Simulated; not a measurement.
# Hg2Co4Se4, LDA +U: a self-consistent calculation at fixed positions

Program: an electronic-structure code (development build), plane waves with its own PAW datasets. The cell is a known structure type with other elements put in, at an estimated volume. It was generated, and needn't be a real material.

## Input

Lengths are in Å, energies in eV and positions fractional. Keys for the starting density, mixing and convergence are left out.

```yaml
crystal:
  lattice:
    - [6.88600453, 0.0, 0.0]
    - [0.0, 8.69085832, 0.0]
    - [0.0, 0.0, 3.96356043]
  atoms:
    - { symbol: Hg, position: [0.5, 0.5, 0.0] }
    - { symbol: Hg, position: [0.0, 0.0, 0.0] }
    - { symbol: Co, position: [0.39222, 0.83311, 0.5] }
    - { symbol: Co, position: [0.60778, 0.16689, 0.5] }
    - { symbol: Co, position: [0.89222, 0.66689, 0.5] }
    - { symbol: Co, position: [0.10778, 0.33311, 0.5] }
    - { symbol: Se, position: [0.23025, 0.59445, 0.0] }
    - { symbol: Se, position: [0.76975, 0.40555, 0.0] }
    - { symbol: Se, position: [0.73025, 0.90555, 0.0] }
    - { symbol: Se, position: [0.26975, 0.09445, 0.0] }
  symmetry: { detect: false, time_reversal: true }
kpoints:
  mp_grid: { grid: [3, 2, 5], shift: [0.0, 0.0, 0.0] }
magnetization:
  spin_polarized: true
scf:
  occupations: { method: gaussian, width: 0.0616 }
  lower_state_search: "off"
hamiltonian:
  pseudopotentials: { kind: paw }
  xc: lda
  hubbard:
    projectors: all-electron-ortho-atomic
    sites: [{ species: Co, l: d, u: 2.26, j: 0.72 }]
basis:
  ecutwfc: 420
```

## Result

- Free energy: -68808.8254 eV per cell, -6880.8825 eV per atom (its zero depends on the PAW datasets)
- Energy extrapolated to zero smearing: -68808.8247 eV per cell
- Valence electrons: 172
- k-points at the start of the run: 16
- Spin: collinear
- Total spin moment of the cell: about 0.0 μB

Electrons near each atom are the smooth valence density's integral over a sphere (radii in Å: Hg 1.40, Co 1.39, Se 1.40). The spheres may overlap, only waves up to 11 Å⁻¹ are summed, and the values aren't ionic charges. The spin moments are the program's own, from other spheres that don't overlap.

| Atom | Electrons | Spin moment, μB |
|---|---|---|
| Hg 1 | 19.55 | 0.00 |
| Hg 2 | 19.55 | 0.00 |
| Co 3 | 15.82 | 1.99 |
| Co 4 | 15.82 | -1.99 |
| Co 5 | 15.82 | 1.99 |
| Co 6 | 15.82 | -1.99 |
| Se 7 | 15.66 | 0.00 |
| Se 8 | 15.66 | 0.00 |
| Se 9 | 15.66 | 0.00 |
| Se 10 | 15.66 | 0.00 |

Long-wave Fourier components of the smooth valence density, as its integral over the cell times exp(-iG·r), in electrons:

| h k l | d, Å | Re | Im |
|---|---|---|---|
| 1 1 0 | 5.397 | 4.45 | 0.00 |
| 1 -1 0 | 5.397 | 4.45 | 0.00 |
| 0 2 0 | 4.345 | 21.9 | 0.00 |
| 0 0 1 | 3.964 | 24.3 | 0.00 |
| 1 2 0 | 3.675 | -15.3 | 0.00 |
| 1 -2 0 | 3.675 | 15.3 | 0.00 |
| 2 0 0 | 3.443 | -6.96 | 0.00 |
| 1 0 1 | 3.435 | 0.00 | -0.02 |
| 1 0 -1 | 3.435 | 0.00 | 0.02 |
| 2 1 0 | 3.201 | -37.6 | 0.00 |
| 2 -1 0 | 3.201 | 37.6 | 0.00 |
| 1 1 1 | 3.195 | 41.6 | 0.04 |
| 1 1 -1 | 3.195 | 41.6 | -0.04 |
| 1 -1 1 | 3.195 | 41.6 | -0.04 |

This state isn't known to be the ground state.
